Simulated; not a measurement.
# Ni4Sb2Te4, PBE: a self-consistent calculation at fixed positions

Program: an electronic-structure code (development build), plane waves with its own PAW datasets. The cell is disordered. It was generated, and needn't be a real material.

## Input

Lengths are in Å, energies in eV and positions fractional. Keys for the starting density, mixing and convergence are left out.

```yaml
crystal:
  lattice:
    - [6.059047, -0.802984, -0.041152]
    - [1.00797, 5.131061, -0.908103]
    - [0.111776, 0.130664, 6.554931]
  atoms:
    - { symbol: Ni, position: [0.872344, 0.330431, 0.477555] }
    - { symbol: Ni, position: [0.48634, 0.553689, 0.615682] }
    - { symbol: Ni, position: [0.479468, 0.008098, 0.474638] }
    - { symbol: Ni, position: [0.812939, 0.531445, 0.874724] }
    - { symbol: Sb, position: [0.24687, 0.717592, 0.029605] }
    - { symbol: Sb, position: [0.55224, 0.340711, 0.158658] }
    - { symbol: Te, position: [0.825297, 0.895683, 0.205359] }
    - { symbol: Te, position: [0.191513, 0.239987, 0.77395] }
    - { symbol: Te, position: [0.092275, 0.771946, 0.528255] }
    - { symbol: Te, position: [0.759424, 0.024597, 0.803588] }
kpoints:
  mp_grid: { grid: [3, 4, 3], shift: [0.5, 0.0, 0.5] }
magnetization:
  spin_polarized: false
scf:
  occupations: { method: fermi_dirac }
  lower_state_search: "off"
hamiltonian:
  pseudopotentials: { kind: paw }
  xc: pbe
basis:
  ecutwfc: 420
```

## Result

- Free energy: -64242.7172 eV per cell, -6424.2717 eV per atom (its zero depends on the PAW datasets)
- Energy extrapolated to zero smearing: -64242.5852 eV per cell
- Valence electrons: 166
- k-points at the start of the run: 19
- Spin: not polarised

Electrons near each atom are the smooth valence density's integral over a sphere (radii in Å: Ni 1.38, Sb 1.40, Te 1.40). The spheres may overlap, only waves up to 11 Å⁻¹ are summed, and the values aren't ionic charges.

| Atom | Electrons |
|---|---|
| Ni 1 | 17.39 |
| Ni 2 | 17.33 |
| Ni 3 | 17.38 |
| Ni 4 | 17.56 |
| Sb 5 | 13.06 |
| Sb 6 | 13.09 |
| Te 7 | 14.23 |
| Te 8 | 14.15 |
| Te 9 | 14.17 |
| Te 10 | 14.17 |

Long-wave Fourier components of the smooth valence density, as its integral over the cell times exp(-iG·r), in electrons:

| h k l | d, Å | Re | Im |
|---|---|---|---|
| 0 0 1 | 6.484 | -17.2 | 20.7 |
| 1 0 0 | 6.099 | -3.64 | 20.7 |
| 0 1 0 | 5.238 | -6.22 | 1.03 |
| 1 0 1 | 4.481 | 11.5 | 10.0 |
| 0 1 -1 | 4.409 | -13.2 | 19.6 |
| 1 0 -1 | 4.405 | 3.13 | -0.61 |
| 1 1 0 | 4.106 | 12.1 | 3.51 |
| 1 -1 0 | 3.853 | -11.4 | -6.49 |
| 0 1 1 | 3.806 | -3.52 | -7.00 |
| 1 1 -1 | 3.647 | -18.4 | 20.1 |
| 1 -1 1 | 3.503 | 7.58 | 5.26 |
| 1 1 1 | 3.314 | 16.6 | 5.12 |
| 0 0 2 | 3.242 | 17.1 | -3.17 |
| 1 -1 -1 | 3.150 | 23.0 | -14.2 |

This state isn't known to be the ground state.
